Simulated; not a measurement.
# Zn17O18, PBE +U: a self-consistent calculation at fixed positions

Program: an electronic-structure code (development build), plane waves with its own PAW datasets. The cell is a crystal's, with a point defect. It was generated, and needn't be a real material.

## Input

Lengths are in Å, energies in eV and positions fractional. Keys for the starting density, mixing and convergence are left out.

```yaml
crystal:
  lattice:
    - [9.67273892, 0.0, 0.0]
    - [-4.83636946, 8.37683763, 0.0]
    - [0.0, 0.0, 5.20715779]
  atoms:
    - { symbol: Zn, position: [0.105731867, 0.227897888, 0.005857997] }
    - { symbol: Zn, position: [0.111111111, 0.555555556, 0.0] }
    - { symbol: Zn, position: [0.444444444, 0.888888889, 0.0] }
    - { symbol: Zn, position: [0.455499355, 0.227897888, 0.005857997] }
    - { symbol: Zn, position: [0.444444444, 0.555555556, 0.0] }
    - { symbol: Zn, position: [0.772102112, 0.894268133, 0.005857997] }
    - { symbol: Zn, position: [0.777777778, 0.222222222, 0.0] }
    - { symbol: Zn, position: [0.772102112, 0.544500645, 0.005857997] }
    - { symbol: Zn, position: [0.222222222, 0.777777778, 0.5] }
    - { symbol: Zn, position: [0.222320663, 0.111307992, 0.481276491] }
    - { symbol: Zn, position: [0.222222222, 0.444444444, 0.5] }
    - { symbol: Zn, position: [0.555555556, 0.777777778, 0.5] }
    - { symbol: Zn, position: [0.555555556, 0.111111111, 0.5] }
    - { symbol: Zn, position: [0.555555556, 0.444444444, 0.5] }
    - { symbol: Zn, position: [0.888692008, 0.777679337, 0.481276491] }
    - { symbol: Zn, position: [0.888888889, 0.111111111, 0.5] }
    - { symbol: Zn, position: [0.888888889, 0.444444444, 0.5] }
    - { symbol: O, position: [0.111111111, 0.888888889, 0.372192598] }
    - { symbol: O, position: [0.111111111, 0.222222222, 0.379] }
    - { symbol: O, position: [0.111111111, 0.555555556, 0.379] }
    - { symbol: O, position: [0.444444444, 0.888888889, 0.379] }
    - { symbol: O, position: [0.444444444, 0.222222222, 0.379] }
    - { symbol: O, position: [0.444444444, 0.555555556, 0.379] }
    - { symbol: O, position: [0.777777778, 0.888888889, 0.379] }
    - { symbol: O, position: [0.777777778, 0.222222222, 0.379] }
    - { symbol: O, position: [0.777777778, 0.555555556, 0.379] }
    - { symbol: O, position: [0.220218119, 0.779781881, 0.881182469] }
    - { symbol: O, position: [0.220218119, 0.107102904, 0.881182469], spin: 1.0 }
    - { symbol: O, position: [0.222222222, 0.444444444, 0.879] }
    - { symbol: O, position: [0.555555556, 0.777777778, 0.879] }
    - { symbol: O, position: [0.555555556, 0.111111111, 0.879] }
    - { symbol: O, position: [0.555555556, 0.444444444, 0.879] }
    - { symbol: O, position: [0.892897096, 0.779781881, 0.881182469], spin: 1.0 }
    - { symbol: O, position: [0.888888889, 0.111111111, 0.879] }
    - { symbol: O, position: [0.888888889, 0.444444444, 0.879] }
kpoints:
  mp_grid: { grid: [2, 2, 4], shift: [0.0, 0.0, 0.5] }
magnetization:
  spin_polarized: true
scf:
  occupations: { method: gaussian, width: 0.0113 }
hamiltonian:
  pseudopotentials: { kind: paw }
  xc: pbe
  hubbard:
    projectors: all-electron-ortho-atomic
    sites: [{ species: O, l: p, u_eff: 8.4 }]
basis:
  ecutwfc: 420
```

## Result

- Free energy: -66599.4257 eV per cell, -1902.8407 eV per atom (its zero depends on the PAW datasets)
- Energy extrapolated to zero smearing: -66599.4257 eV per cell
- Valence electrons: 312
- k-points at the start of the run: 6
- Spin: collinear

Electrons near each atom are the smooth valence density's integral over a sphere (radii in Å: Zn 1.40, O 0.95). The spheres may overlap, only waves up to 11 Å⁻¹ are summed, and the values aren't ionic charges. The spin moments are the program's own, from other spheres that don't overlap.

| Atom | Electrons | Spin moment, μB |
|---|---|---|
| Zn 1 | 11.82 | 0.01 |
| Zn 2 | 11.82 | 0.00 |
| Zn 3 | 11.82 | 0.00 |
| Zn 4 | 11.82 | 0.01 |
| Zn 5 | 11.83 | 0.00 |
| Zn 6 | 11.82 | 0.01 |
| Zn 7 | 11.85 | 0.00 |
| Zn 8 | 11.82 | 0.01 |
| Zn 9 | 11.81 | 0.00 |
| Zn 10 | 11.82 | 0.01 |
| Zn 11 | 11.86 | 0.00 |
| Zn 12 | 11.86 | 0.00 |
| Zn 13 | 11.85 | 0.00 |
| Zn 14 | 11.86 | 0.00 |
| Zn 15 | 11.82 | 0.01 |
| Zn 16 | 11.85 | 0.00 |
| Zn 17 | 11.85 | 0.00 |
| O 18 | 5.77 | 0.00 |
| O 19 | 5.85 | 0.00 |
| O 20 | 5.84 | 0.00 |
| O 21 | 5.84 | 0.00 |
| O 22 | 5.85 | 0.00 |
| O 23 | 5.84 | 0.00 |
| O 24 | 5.85 | 0.00 |
| O 25 | 5.84 | 0.00 |
| O 26 | 5.85 | 0.00 |
| O 27 | 5.75 | 0.01 |
| O 28 | 5.47 | 0.81 |
| O 29 | 5.84 | 0.01 |
| O 30 | 5.84 | 0.01 |
| O 31 | 5.85 | 0.00 |
| O 32 | 5.85 | 0.01 |
| O 33 | 5.47 | 0.81 |
| O 34 | 5.86 | 0.00 |
| O 35 | 5.85 | 0.00 |

Long-wave Fourier components of the smooth valence density, as its integral over the cell times exp(-iG·r), in electrons:

| h k l | d, Å | Re | Im |
|---|---|---|---|
| 0 1 0 | 8.377 | -9.10 | -8.04 |
| 1 0 0 | 8.377 | -9.10 | 8.04 |
| 1 -1 0 | 8.377 | -4.17 | 11.8 |
| 0 0 1 | 5.207 | -10.1 | -4.61 |
| 1 1 0 | 4.836 | -7.34 | 0.00 |
| 1 -2 0 | 4.836 | 4.59 | 9.48 |
| 2 -1 0 | 4.836 | 4.59 | 9.48 |
| 0 1 1 | 4.422 | -7.75 | -8.34 |
| 0 1 -1 | 4.422 | -8.07 | -5.71 |
| 1 0 1 | 4.422 | -8.07 | 5.71 |
| 1 0 -1 | 4.422 | -7.75 | 8.34 |
| 1 -1 1 | 4.422 | -5.50 | 7.41 |
| 1 -1 -1 | 4.422 | -1.49 | 13.0 |
| 0 2 0 | 4.188 | -0.19 | -6.57 |

This state isn't known to be the ground state.
